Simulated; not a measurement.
# Si4Ir4Ca3, PBE: a self-consistent calculation at fixed positions

Program: an electronic-structure code (development build), plane waves with its own PAW datasets. The cell matches entry 1532208 of the Crystallography Open Database, at 1.020 times its volume per atom.

## Input

Lengths are in Å, energies in eV and positions fractional. Keys for the starting density, mixing and convergence are left out.

```yaml
crystal:
  lattice:
    - [-3.732704, 3.732704, 3.732704]
    - [3.732704, -3.732704, 3.732704]
    - [3.732704, 3.732704, -3.732704]
  atoms:
    - { symbol: Si, position: [0.6312, 0.6312, 0.6312] }
    - { symbol: Si, position: [0.3688, 0.0, 0.0] }
    - { symbol: Si, position: [0.0, 0.0, 0.3688] }
    - { symbol: Si, position: [0.0, 0.3688, 0.0] }
    - { symbol: Ir, position: [0.27562, 0.27562, 0.27562] }
    - { symbol: Ir, position: [0.72438, 0.0, 0.0] }
    - { symbol: Ir, position: [0.0, 0.0, 0.72438] }
    - { symbol: Ir, position: [0.0, 0.72438, 0.0] }
    - { symbol: Ca, position: [0.0, 0.5, 0.5] }
    - { symbol: Ca, position: [0.5, 0.0, 0.5] }
    - { symbol: Ca, position: [0.5, 0.5, 0.0] }
kpoints:
  mp_grid: { grid: [4, 4, 4], shift: [0.0, 0.0, 0.0] }
magnetization:
  spin_polarized: false
scf:
  occupations: { method: tetrahedron }
  lower_state_search: "off"
hamiltonian:
  pseudopotentials: { kind: paw }
  xc: pbe
basis:
  ecutwfc: 420
```

## Result

- Free energy: -55744.5802 eV per cell, -5067.6891 eV per atom (its zero depends on the PAW datasets)
- Valence electrons: 114
- k-points at the start of the run: 8
- Spin: not polarised

Electrons near each atom are the smooth valence density's integral over a sphere (radii in Å: Si 1.40, Ir 1.40, Ca 1.40). The spheres may overlap, only waves up to 11 Å⁻¹ are summed, and the values aren't ionic charges.

| Atom | Electrons |
|---|---|
| Si 1 | 3.84 |
| Si 2 | 3.84 |
| Si 3 | 3.84 |
| Si 4 | 3.84 |
| Ir 5 | 16.23 |
| Ir 6 | 16.23 |
| Ir 7 | 16.23 |
| Ir 8 | 16.23 |
| Ca 9 | 8.50 |
| Ca 10 | 8.50 |
| Ca 11 | 8.50 |

Long-wave Fourier components of the smooth valence density, as its integral over the cell times exp(-iG·r), in electrons:

| h k l | d, Å | Re | Im |
|---|---|---|---|
| 0 0 1 | 5.279 | 17.6 | 0.00 |
| 0 1 0 | 5.279 | 17.6 | 0.00 |
| 0 1 -1 | 5.279 | 17.6 | 0.00 |
| 1 0 0 | 5.279 | 17.6 | 0.00 |
| 1 0 -1 | 5.279 | 17.6 | 0.00 |
| 1 -1 0 | 5.279 | 17.6 | 0.00 |
| 1 1 -1 | 3.733 | 7.07 | 0.00 |
| 1 -1 1 | 3.733 | 7.07 | 0.00 |
| 1 -1 -1 | 3.733 | 7.07 | 0.00 |
| 0 1 1 | 3.048 | -9.06 | 20.5 |
| 0 1 -2 | 3.048 | -9.06 | 20.5 |
| 0 2 -1 | 3.048 | -9.06 | -20.5 |
| 1 0 1 | 3.048 | -9.06 | 20.5 |
| 1 0 -2 | 3.048 | -9.06 | 20.5 |

This state isn't known to be the ground state.
